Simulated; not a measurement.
# Si2Pr2Co2, HSE06: a self-consistent calculation at fixed positions

Program: an electronic-structure code (development build), plane waves with its own PAW datasets. The cell is a known structure type with other elements put in, at an estimated volume. It was generated, and needn't be a real material.

## Input

Lengths are in Å, energies in eV and positions fractional. Keys for the starting density, mixing and convergence are left out.

```yaml
crystal:
  lattice:
    - [4.168593, 0.0, 0.0]
    - [0.0, 4.168593, 0.0]
    - [0.0, 0.0, 6.83186]
  atoms:
    - { symbol: Si, position: [0.0, 0.5, 0.81] }
    - { symbol: Si, position: [0.5, 0.0, 0.19] }
    - { symbol: Pr, position: [0.0, 0.5, 0.31] }
    - { symbol: Pr, position: [0.5, 0.0, 0.69] }
    - { symbol: Co, position: [0.0, 0.0, 0.0] }
    - { symbol: Co, position: [0.5, 0.5, 0.0] }
kpoints:
  mp_grid: { grid: [3, 3, 2], shift: [0, 0, 0] }
magnetization:
  spin_polarized: false
scf:
  occupations: { method: gaussian, width: 0.2675 }
hamiltonian:
  pseudopotentials: { kind: paw }
  xc: hse06
basis:
  ecutwfc: 420
```

## Result

The hybrid ran on the mesh above. Its free energy and density were then corrected to a 4×4×3 mesh, by adding the change that a PBE run showed between the two meshes.

- Free energy: -25395.7673 eV per cell, -4232.6279 eV per atom (its zero depends on the PAW datasets)
- Valence electrons: 68
- Spin: not polarised

Electrons near each atom are the smooth valence density's integral over a sphere (radii in Å: Si 1.40, Pr 1.40, Co 1.39). The spheres may overlap, only waves up to 11 Å⁻¹ are summed, and the values aren't ionic charges.

| Atom | Electrons |
|---|---|
| Si 1 | 3.48 |
| Si 2 | 3.48 |
| Pr 3 | 10.40 |
| Pr 4 | 10.40 |
| Co 5 | 16.82 |
| Co 6 | 16.82 |

Long-wave Fourier components of the smooth valence density, as its integral over the cell times exp(-iG·r), in electrons:

| h k l | d, Å | Re | Im |
|---|---|---|---|
| 0 0 1 | 6.832 | 26.4 | 0.00 |
| 0 1 1 | 3.558 | 0.00 | 9.75 |
| 0 1 -1 | 3.558 | 0.00 | -9.75 |
| 1 0 1 | 3.558 | 0.00 | -9.76 |
| 1 0 -1 | 3.558 | 0.00 | 9.76 |
| 0 0 2 | 3.416 | 14.7 | 0.00 |
| 1 1 0 | 2.948 | 12.3 | 0.00 |
| 1 -1 0 | 2.948 | 12.3 | 0.00 |
| 1 1 1 | 2.707 | 26.9 | 0.00 |
| 1 1 -1 | 2.707 | 26.9 | 0.00 |
| 1 -1 1 | 2.707 | 26.9 | 0.00 |
| 1 -1 -1 | 2.707 | 26.9 | 0.00 |
| 0 1 2 | 2.642 | 0.00 | -6.99 |
| 0 1 -2 | 2.642 | 0.00 | 6.99 |

This state isn't known to be the ground state.
